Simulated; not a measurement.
# Ge2Al2Ba, r2SCAN: a self-consistent calculation at fixed positions

Program: an electronic-structure code (development build), plane waves with its own PAW datasets. The cell is a crystal's, with a point defect. It was generated, and needn't be a real material.

## Input

Lengths are in Å, energies in eV and positions fractional. Keys for the starting density, mixing and convergence are left out.

```yaml
crystal:
  lattice:
    - [0.079296, 4.121105, -0.030157]
    - [4.047459, 0.079296, -0.042274]
    - [2.131325, 2.148672, -6.786961]
  atoms:
    - { symbol: Ge, position: [0.371717, 0.376544, 0.262672] }
    - { symbol: Ge, position: [0.636273, 0.618274, 0.722627] }
    - { symbol: Al, position: [0.00388, 0.018366, 0.004624] }
    - { symbol: Ba, position: [0.753645, 0.257965, 0.483517] }
    - { symbol: Al, position: [0.247923, 0.743306, 0.499409] }
kpoints:
  mp_grid: { grid: [5, 5, 3], shift: [0.5, 0.0, 0.0] }
magnetization:
  spin_polarized: false
scf:
  occupations: { method: fermi_dirac }
  lower_state_search: "off"
hamiltonian:
  pseudopotentials: { kind: paw }
  xc: r2scan
basis:
  ecutwfc: 500
```

## Result

- Free energy: -15644.3757 eV per cell, -3128.8751 eV per atom (its zero depends on the PAW datasets)
- Energy extrapolated to zero smearing: -15644.3294 eV per cell
- Valence electrons: 44
- k-points at the start of the run: 38
- Spin: not polarised

Electrons near each atom are the smooth valence density's integral over a sphere (radii in Å: Ge 1.40, Al 1.40, Ba 1.40). The spheres may overlap, only waves up to 11 Å⁻¹ are summed, and the values aren't ionic charges.

| Atom | Electrons |
|---|---|
| Ge 1 | 13.21 |
| Ge 2 | 13.16 |
| Al 3 | 1.50 |
| Ba 4 | 8.06 |
| Al 5 | 2.43 |

Long-wave Fourier components of the smooth valence density, as the integral over the cell of the density times exp(-iG·r), in electrons:

| h k l | d, Å | Re | Im |
|---|---|---|---|
| 0 0 1 | 6.749 | -11.1 | -1.04 |
| 1 0 1 | 3.955 | -13.0 | -4.44 |
| 1 0 0 | 3.924 | -13.8 | 4.41 |
| 0 1 1 | 3.896 | -12.3 | 3.08 |
| 0 1 0 | 3.853 | -15.3 | -4.37 |
| 0 0 2 | 3.375 | -14.3 | -1.01 |
| 1 0 2 | 3.059 | 16.2 | 3.94 |
| 0 1 2 | 3.038 | 18.0 | -1.10 |
| 1 0 -1 | 3.017 | 15.9 | -3.98 |
| 0 1 -1 | 2.978 | 15.9 | 2.32 |
| 1 1 1 | 2.943 | 15.7 | 0.52 |
| 1 -1 0 | 2.832 | 15.6 | -0.81 |
| 1 1 2 | 2.722 | -1.03 | -0.01 |
| 1 1 0 | 2.674 | 2.64 | -0.19 |

This state isn't known to be the ground state.
